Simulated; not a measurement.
# Fe10Si6, a composed functional: a self-consistent calculation at fixed positions

Program: an electronic-structure code (development build), plane waves with its own PAW datasets. The cell is strained, with displaced atoms. It was generated, and needn't be a real material.

## Input

Lengths are in Å, energies in eV and positions fractional. Keys for the starting density, mixing and convergence are left out.

```yaml
crystal:
  lattice:
    - [6.622788, 0.0196, -0.065359]
    - [-3.29442, 5.740782, -0.096874]
    - [-0.045642, -0.104467, 4.699189]
  atoms:
    - { symbol: Fe, position: [0.340946, 0.677966, 0.058801] }
    - { symbol: Fe, position: [0.650871, 0.333582, 0.451074] }
    - { symbol: Fe, position: [0.648729, 0.319188, 0.992892] }
    - { symbol: Fe, position: [0.350431, 0.677252, 0.489493] }
    - { symbol: Fe, position: [0.25273, 0.01924, 0.296396] }
    - { symbol: Fe, position: [0.270929, 0.256187, 0.78359] }
    - { symbol: Fe, position: [0.00674, 0.22656, 0.236484] }
    - { symbol: Fe, position: [0.753294, 0.008913, 0.784454] }
    - { symbol: Fe, position: [0.749549, 0.775023, 0.246788] }
    - { symbol: Fe, position: [0.044098, 0.780959, 0.733389] }
    - { symbol: Si, position: [0.617639, 0.999362, 0.281993] }
    - { symbol: Si, position: [0.612489, 0.585255, 0.716252] }
    - { symbol: Si, position: [0.00412, 0.636268, 0.224789] }
    - { symbol: Si, position: [0.428697, 0.004093, 0.743738] }
    - { symbol: Si, position: [0.389818, 0.412948, 0.217891] }
    - { symbol: Si, position: [0.971466, 0.376806, 0.735593] }
kpoints:
  mp_grid: { grid: [3, 3, 4], shift: [0.5, 0.0, 0.0] }
magnetization:
  spin_polarized: false
scf:
  occupations: { method: fermi_dirac }
  lower_state_search: "off"
hamiltonian:
  pseudopotentials: { kind: paw }
  xc:
    exchange: { pbe: { weight: 1.0, kappa: 1.117, mu: 0.1516 } }
    correlation: lda
basis:
  ecutwfc: 420
```

## Result

- Free energy: -48678.1311 eV per cell, -3042.3832 eV per atom (its zero depends on the PAW datasets)
- Energy extrapolated to zero smearing: -48677.7314 eV per cell
- Valence electrons: 184
- k-points at the start of the run: 19
- Spin: not polarised

Electrons near each atom are the smooth valence density's integral over a sphere (radii in Å: Fe 1.40, Si 1.40). The spheres may overlap, only waves up to 11 Å⁻¹ are summed, and the values aren't ionic charges.

| Atom | Electrons |
|---|---|
| Fe 1 | 16.89 |
| Fe 2 | 16.82 |
| Fe 3 | 16.79 |
| Fe 4 | 16.86 |
| Fe 5 | 16.12 |
| Fe 6 | 16.15 |
| Fe 7 | 16.04 |
| Fe 8 | 16.28 |
| Fe 9 | 16.28 |
| Fe 10 | 15.98 |
| Si 11 | 4.66 |
| Si 12 | 4.11 |
| Si 13 | 4.02 |
| Si 14 | 4.57 |
| Si 15 | 4.68 |
| Si 16 | 3.93 |

Long-wave Fourier components of the smooth valence density, as its integral over the cell times exp(-iG·r), in electrons:

| h k l | d, Å | Re | Im |
|---|---|---|---|
| 1 0 0 | 5.751 | -10.4 | -3.77 |
| 0 1 0 | 5.746 | 6.36 | -2.44 |
| 1 -1 0 | 5.724 | 0.86 | 0.16 |
| 0 0 1 | 4.695 | 1.21 | -9.54 |
| 0 1 -1 | 3.718 | -2.65 | -8.84 |
| 1 0 -1 | 3.709 | -0.21 | 1.29 |
| 1 -1 1 | 3.640 | 7.27 | 5.10 |
| 1 -1 -1 | 3.620 | -4.05 | 8.80 |
| 1 0 1 | 3.569 | 1.45 | 7.17 |
| 0 1 1 | 3.559 | 1.77 | -3.86 |
| 1 1 0 | 3.324 | 27.1 | 3.24 |
| 2 -1 0 | 3.311 | 14.6 | 0.59 |
| 1 -2 0 | 3.308 | 26.1 | 5.84 |
| 2 0 0 | 2.875 | -35.8 | -3.56 |

This state isn't known to be the ground state.
